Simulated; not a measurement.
# O8Te2Se2, r2SCAN: a self-consistent calculation at fixed positions

Program: an electronic-structure code (development build), plane waves with its own PAW datasets. The cell is a slab in vacuum. It was generated, and needn't be a real material.

## Input

Lengths are in Å, energies in eV and positions fractional. Keys for the starting density, mixing and convergence are left out.

```yaml
crystal:
  lattice:
    - [7.520209, 0.0, 0.0]
    - [1.231289, 4.268692, 0.0]
    - [0.0, 0.0, 22.38008095]
  atoms:
    - { symbol: O, position: [0.379062, 0.988114, 0.48370068] }
    - { symbol: Te, position: [0.546567, 0.875512, 0.55435554] }
    - { symbol: O, position: [0.776048, 0.155033, 0.52888891] }
    - { symbol: O, position: [0.490666, 0.314663, 0.57817013] }
    - { symbol: O, position: [0.211318, 0.165848, 0.37980202] }
    - { symbol: O, position: [0.555451, 0.289738, 0.3858984] }
    - { symbol: Se, position: [0.96395, 0.953885, 0.48801566] }
    - { symbol: Te, position: [0.228303, 0.537996, 0.62019798] }
    - { symbol: O, position: [0.325286, 0.862309, 0.6048201] }
    - { symbol: O, position: [0.100694, 0.607285, 0.53782706] }
    - { symbol: O, position: [0.894923, 0.791994, 0.43944109] }
    - { symbol: Se, position: [0.346627, 0.335742, 0.42104976] }
kpoints:
  mp_grid: { grid: [3, 4, 1], shift: [0.0, 0.5, 0.0] }
magnetization:
  spin_polarized: false
scf:
  occupations: { method: fermi_dirac }
  lower_state_search: "off"
hamiltonian:
  pseudopotentials: { kind: paw }
  xc: r2scan
efield:
  axis: 3
  dipole_correction: true
  amplitude: 0.139
basis:
  ecutwfc: 500
```

## Result

- Free energy: -29478.1291 eV per cell, -2456.5108 eV per atom (its zero depends on the PAW datasets)
- Energy extrapolated to zero smearing: -29478.0379 eV per cell
- Valence electrons: 112
- k-points at the start of the run: 6
- Spin: not polarised

Electrons near each atom are the smooth valence density's integral over a sphere (radii in Å: O 0.95, Te 1.40, Se 1.40). The spheres may overlap, only waves up to 11 Å⁻¹ are summed, and the values aren't ionic charges.

| Atom | Electrons |
|---|---|
| O 1 | 5.60 |
| Te 2 | 14.17 |
| O 3 | 5.71 |
| O 4 | 5.68 |
| O 5 | 5.60 |
| O 6 | 5.56 |
| Se 7 | 17.16 |
| Te 8 | 14.33 |
| O 9 | 5.85 |
| O 10 | 5.61 |
| O 11 | 5.98 |
| Se 12 | 16.00 |

Long-wave Fourier components of the smooth valence density, as the integral over the cell of the density times exp(-iG·r), in electrons:

| h k l | d, Å | Re | Im |
|---|---|---|---|
| 0 0 1 | 22.380 | -98.1 | 5.21 |
| 0 0 2 | 11.190 | 62.9 | -7.72 |
| 0 0 3 | 7.460 | -22.3 | 6.80 |
| 1 0 0 | 7.226 | -12.1 | -25.7 |
| 1 0 1 | 6.876 | 13.2 | 16.7 |
| 1 0 -1 | 6.876 | 4.88 | 20.7 |
| 1 0 2 | 6.070 | -5.35 | 3.12 |
| 1 0 -2 | 6.070 | 3.47 | -6.30 |
| 0 0 4 | 5.595 | -7.91 | -3.96 |
| 1 0 3 | 5.190 | -9.65 | -24.3 |
| 1 0 -3 | 5.190 | -9.08 | -8.05 |
| 0 0 5 | 4.476 | 19.7 | 1.59 |
| 1 0 4 | 4.424 | 25.9 | 36.9 |
| 1 0 -4 | 4.424 | 10.9 | 14.4 |

This state isn't known to be the ground state.
